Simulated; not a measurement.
# BeSe, PBE: a self-consistent calculation at fixed positions

Program: an electronic-structure code (development build), plane waves with its own PAW datasets. The cell is strained, with displaced atoms. It was generated, and needn't be a real material.

## Input

Lengths are in Å, energies in eV and positions fractional. Keys for the starting density, mixing and convergence are left out.

```yaml
crystal:
  lattice:
    - [0.010763, 2.490577, 2.485166]
    - [2.561152, -0.033909, 2.529838]
    - [2.551485, 2.525583, -0.024243]
  atoms:
    - { symbol: Be, position: [0.994021, 0.004241, 0.999204] }
    - { symbol: Se, position: [0.226656, 0.267318, 0.245253] }
kpoints:
  mp_grid: { grid: [6, 6, 6], shift: [0.5, 0.0, 0.0] }
magnetization:
  spin_polarized: false
scf:
  occupations: { method: fermi_dirac }
  lower_state_search: "off"
hamiltonian:
  pseudopotentials: { kind: paw }
  xc: pbe
basis:
  ecutwfc: 420
```

## Result

- Free energy: -5563.3827 eV per cell, -2781.6914 eV per atom (its zero depends on the PAW datasets)
- Energy extrapolated to zero smearing: -5563.3827 eV per cell
- Valence electrons: 18
- k-points at the start of the run: 108
- Spin: not polarised

Electrons near each atom are the smooth valence density's integral over a sphere (radii in Å: Be 1.31, Se 1.40). The spheres may overlap, only waves up to 11 Å⁻¹ are summed, and the values aren't ionic charges.

| Atom | Electrons |
|---|---|
| Be 1 | 2.29 |
| Se 2 | 15.33 |

Long-wave Fourier components of the smooth valence density, as its integral over the cell times exp(-iG·r), in electrons:

| h k l | d, Å | Re | Im |
|---|---|---|---|
| 0 1 0 | 2.958 | -0.62 | -10.8 |
| 0 0 1 | 2.943 | 0.87 | -10.8 |
| 1 1 1 | 2.905 | -0.20 | 10.7 |
| 1 0 0 | 2.888 | 2.08 | -10.5 |
| 0 1 1 | 2.551 | -9.36 | 0.75 |
| 1 0 1 | 2.524 | -9.17 | -1.68 |
| 1 1 0 | 2.519 | -9.29 | -0.36 |
| 0 1 -1 | 1.808 | 6.91 | -0.96 |
| 1 2 1 | 1.800 | 6.91 | -0.29 |
| 1 1 2 | 1.795 | 6.88 | 0.67 |
| 1 -1 0 | 1.794 | 6.69 | 1.75 |
| 1 0 -1 | 1.785 | 6.84 | 0.81 |
| 2 1 1 | 1.759 | 6.60 | 1.44 |
| 0 2 1 | 1.542 | 0.97 | 5.66 |

This state isn't known to be the ground state.
